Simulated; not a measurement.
# Br6Ir2, r2SCAN: a self-consistent calculation at fixed positions

Program: an electronic-structure code (development build), plane waves with its own PAW datasets. The cell is strained, with displaced atoms. It was generated, and needn't be a real material.

## Input

Lengths are in Å, energies in eV and positions fractional. Keys for the starting density, mixing and convergence are left out.

```yaml
crystal:
  lattice:
    - [6.228213, 0.144404, 0.023977]
    - [2.988269, -5.370988, 0.024356]
    - [1.986672, 0.060119, -5.85446]
  atoms:
    - { symbol: Br, position: [0.405445, 0.657263, 0.23739] }
    - { symbol: Br, position: [0.918409, 0.639169, 0.786713] }
    - { symbol: Br, position: [0.551627, 0.326351, 0.751672] }
    - { symbol: Br, position: [0.064614, 0.352676, 0.216366] }
    - { symbol: Ir, position: [0.165365, 0.659756, 0.995447] }
    - { symbol: Ir, position: [0.838991, 0.3334, 0.994953] }
    - { symbol: Br, position: [0.22385, 0.02911, 0.775196] }
    - { symbol: Br, position: [0.768913, 0.980194, 0.230932] }
kpoints:
  mp_grid: { grid: [4, 4, 3], shift: [0.5, 0.0, 0.5] }
magnetization:
  spin_polarized: false
scf:
  occupations: { method: fermi_dirac }
  lower_state_search: "off"
hamiltonian:
  pseudopotentials: { kind: paw }
  xc: r2scan
basis:
  ecutwfc: 500
```

## Result

- Free energy: -40656.6768 eV per cell, -5082.0846 eV per atom (its zero depends on the PAW datasets)
- Energy extrapolated to zero smearing: -40656.6767 eV per cell
- Valence electrons: 76
- k-points at the start of the run: 24
- Spin: not polarised

Electrons near each atom are the smooth valence density's integral over a sphere (radii in Å: Br 1.40, Ir 1.40). The spheres may overlap, only waves up to 11 Å⁻¹ are summed, and the values aren't ionic charges.

| Atom | Electrons |
|---|---|
| Br 1 | 6.19 |
| Br 2 | 6.46 |
| Br 3 | 6.13 |
| Br 4 | 6.39 |
| Ir 5 | 16.20 |
| Ir 6 | 16.25 |
| Br 7 | 6.24 |
| Br 8 | 6.18 |

Long-wave Fourier components of the smooth valence density, as the integral over the cell of the density times exp(-iG·r), in electrons:

| h k l | d, Å | Re | Im |
|---|---|---|---|
| 0 0 1 | 5.862 | 33.5 | 0.84 |
| 0 1 0 | 5.439 | -16.1 | -1.05 |
| 1 0 0 | 5.282 | 16.0 | -0.92 |
| 1 1 0 | 5.098 | 11.9 | 0.98 |
| 1 0 1 | 4.640 | 16.5 | -0.60 |
| 1 1 1 | 4.500 | 10.9 | -1.22 |
| 0 1 -1 | 3.997 | -15.1 | 0.21 |
| 0 1 1 | 3.977 | -10.6 | -0.31 |
| 1 0 -1 | 3.462 | 12.0 | -0.26 |
| 1 1 -1 | 3.414 | 8.68 | 0.44 |
| 1 -1 0 | 3.149 | -19.8 | 0.80 |
| 2 1 1 | 3.053 | 19.5 | 0.48 |
| 1 2 0 | 3.033 | -19.5 | -0.39 |
| 1 -1 1 | 3.000 | -3.59 | 1.08 |

This state isn't known to be the ground state.
